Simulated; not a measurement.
# Zr2Au2Sb2, a composed functional: a self-consistent calculation at fixed positions

Program: an electronic-structure code (development build), plane waves with its own PAW datasets. The cell is a known structure type with other elements put in, at an estimated volume. It was generated, and needn't be a real material.

## Input

Lengths are in Å, energies in eV and positions fractional. Keys for the starting density, mixing and convergence are left out.

```yaml
crystal:
  lattice:
    - [3.736541, 0.0, 0.0]
    - [0.0, 3.736541, 0.0]
    - [0.0, 0.0, 8.390144]
  atoms:
    - { symbol: Zr, position: [0.0, 0.5, 0.244] }
    - { symbol: Zr, position: [0.5, 0.0, 0.756] }
    - { symbol: Au, position: [0.0, 0.5, 0.623] }
    - { symbol: Au, position: [0.5, 0.0, 0.377] }
    - { symbol: Sb, position: [0.0, 0.0, 0.0] }
    - { symbol: Sb, position: [0.5, 0.5, 0.0] }
kpoints:
  mp_grid: { grid: [3, 3, 1], shift: [0, 0, 0] }
magnetization:
  spin_polarized: false
scf:
  occupations: { method: gaussian, width: 0.223 }
hamiltonian:
  pseudopotentials: { kind: paw }
  xc: { preset: r2scan0, exx: 0.229 }
basis:
  ecutwfc: 500
```

## Result

The hybrid ran on the mesh above. Its free energy and density were then corrected to a 5×5×2 mesh, by adding the change that an r2SCAN run showed between the two meshes.

- Free energy: -47708.1696 eV per cell, -7951.3616 eV per atom (its zero depends on the PAW datasets)
- Valence electrons: 92
- k-points at the start of the run: 3
- Spin: not polarised

Electrons near each atom are the smooth valence density's integral over a sphere (radii in Å: Zr 1.40, Au 1.40, Sb 1.40). The spheres may overlap, only waves up to 11 Å⁻¹ are summed, and the values aren't ionic charges.

| Atom | Electrons |
|---|---|
| Zr 1 | 10.17 |
| Zr 2 | 10.17 |
| Au 3 | 17.93 |
| Au 4 | 17.93 |
| Sb 5 | 13.85 |
| Sb 6 | 13.85 |

Long-wave Fourier components of the smooth valence density, as its integral over the cell times exp(-iG·r), in electrons:

| h k l | d, Å | Re | Im |
|---|---|---|---|
| 0 0 1 | 8.390 | 2.98 | 0.00 |
| 0 0 2 | 4.195 | 6.83 | 0.00 |
| 0 1 1 | 3.413 | 0.00 | -4.72 |
| 0 1 -1 | 3.413 | 0.00 | 4.72 |
| 1 0 1 | 3.413 | 0.00 | 4.72 |
| 1 0 -1 | 3.413 | 0.00 | -4.72 |
| 0 0 3 | 2.797 | 30.2 | 0.00 |
| 0 1 2 | 2.790 | 0.00 | 23.0 |
| 0 1 -2 | 2.790 | 0.00 | -23.0 |
| 1 0 2 | 2.790 | 0.00 | -23.0 |
| 1 0 -2 | 2.790 | 0.00 | 23.0 |
| 1 1 0 | 2.642 | -14.6 | 0.00 |
| 1 -1 0 | 2.642 | -14.6 | 0.00 |
| 1 1 1 | 2.520 | 28.8 | 0.00 |

This state isn't known to be the ground state.
